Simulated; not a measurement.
# Ag2Al2Cl4Zn, a composed functional: a self-consistent calculation at fixed positions

Program: an electronic-structure code (development build), plane waves with its own PAW datasets. The cell is a crystal's, with a point defect. It was generated, and needn't be a real material.

## Input

Lengths are in Å, energies in eV and positions fractional. Keys for the starting density, mixing and convergence are left out.

```yaml
crystal:
  lattice:
    - [0.039386, 6.078052, -0.053938]
    - [6.218518, 0.039386, 0.034931]
    - [3.097487, 3.107306, -5.362359]
  atoms:
    - { symbol: Ag, position: [0.002921, 0.001979, 0.014081] }
    - { symbol: Ag, position: [0.739392, 0.253147, 0.524515] }
    - { symbol: Al, position: [0.46809, 0.471289, 0.022494] }
    - { symbol: Al, position: [0.268417, 0.764486, 0.488011] }
    - { symbol: Cl, position: [0.352976, 0.445653, 0.743214] }
    - { symbol: Cl, position: [0.560865, 0.091503, 0.287539] }
    - { symbol: Cl, position: [0.831105, 0.800267, 0.798148] }
    - { symbol: Cl, position: [0.161665, 0.626665, 0.249726] }
    - { symbol: Zn, position: [0.306222, 0.208652, 0.513392] }
kpoints:
  mp_grid: { grid: [4, 4, 4], shift: [0.0, 0.0, 0.0] }
magnetization:
  spin_polarized: false
scf:
  occupations: { method: tetrahedron }
  lower_state_search: "off"
hamiltonian:
  pseudopotentials: { kind: paw }
  xc: { exchange: r2scan, correlation: pbe }
basis:
  ecutwfc: 500
```

## Result

- Free energy: -23944.0905 eV per cell, -2660.4545 eV per atom (its zero depends on the PAW datasets)
- Valence electrons: 84
- k-points at the start of the run: 36
- Spin: not polarised

Electrons near each atom are the smooth valence density's integral over a sphere (radii in Å: Ag 1.40, Al 1.40, Cl 1.28, Zn 1.40). The spheres may overlap, only waves up to 11 Å⁻¹ are summed, and the values aren't ionic charges.

| Atom | Electrons |
|---|---|
| Ag 1 | 17.95 |
| Ag 2 | 17.92 |
| Al 3 | 2.10 |
| Al 4 | 2.23 |
| Cl 5 | 6.35 |
| Cl 6 | 6.57 |
| Cl 7 | 6.26 |
| Cl 8 | 6.31 |
| Zn 9 | 11.64 |

Long-wave Fourier components of the smooth valence density, as its integral over the cell times exp(-iG·r), in electrons:

| h k l | d, Å | Re | Im |
|---|---|---|---|
| 0 1 0 | 5.404 | 14.7 | -21.2 |
| 0 0 1 | 5.352 | -10.2 | 1.53 |
| 0 1 1 | 5.349 | 13.2 | 21.5 |
| 1 0 1 | 5.326 | 17.0 | -4.62 |
| 1 0 0 | 5.244 | 7.16 | 2.02 |
| 1 1 1 | 4.374 | 9.90 | -1.69 |
| 1 -1 0 | 4.318 | 7.67 | -5.24 |
| 1 -1 1 | 3.396 | 22.5 | 18.3 |
| 1 1 2 | 3.395 | 18.7 | -19.8 |
| 1 1 0 | 3.379 | 16.8 | 15.1 |
| 1 -1 -1 | 3.327 | 23.5 | -5.88 |
| 0 1 -1 | 3.110 | 8.94 | 25.5 |
| 0 2 1 | 3.109 | 22.0 | -0.31 |
| 1 0 2 | 3.101 | 10.1 | 4.20 |

This state isn't known to be the ground state.
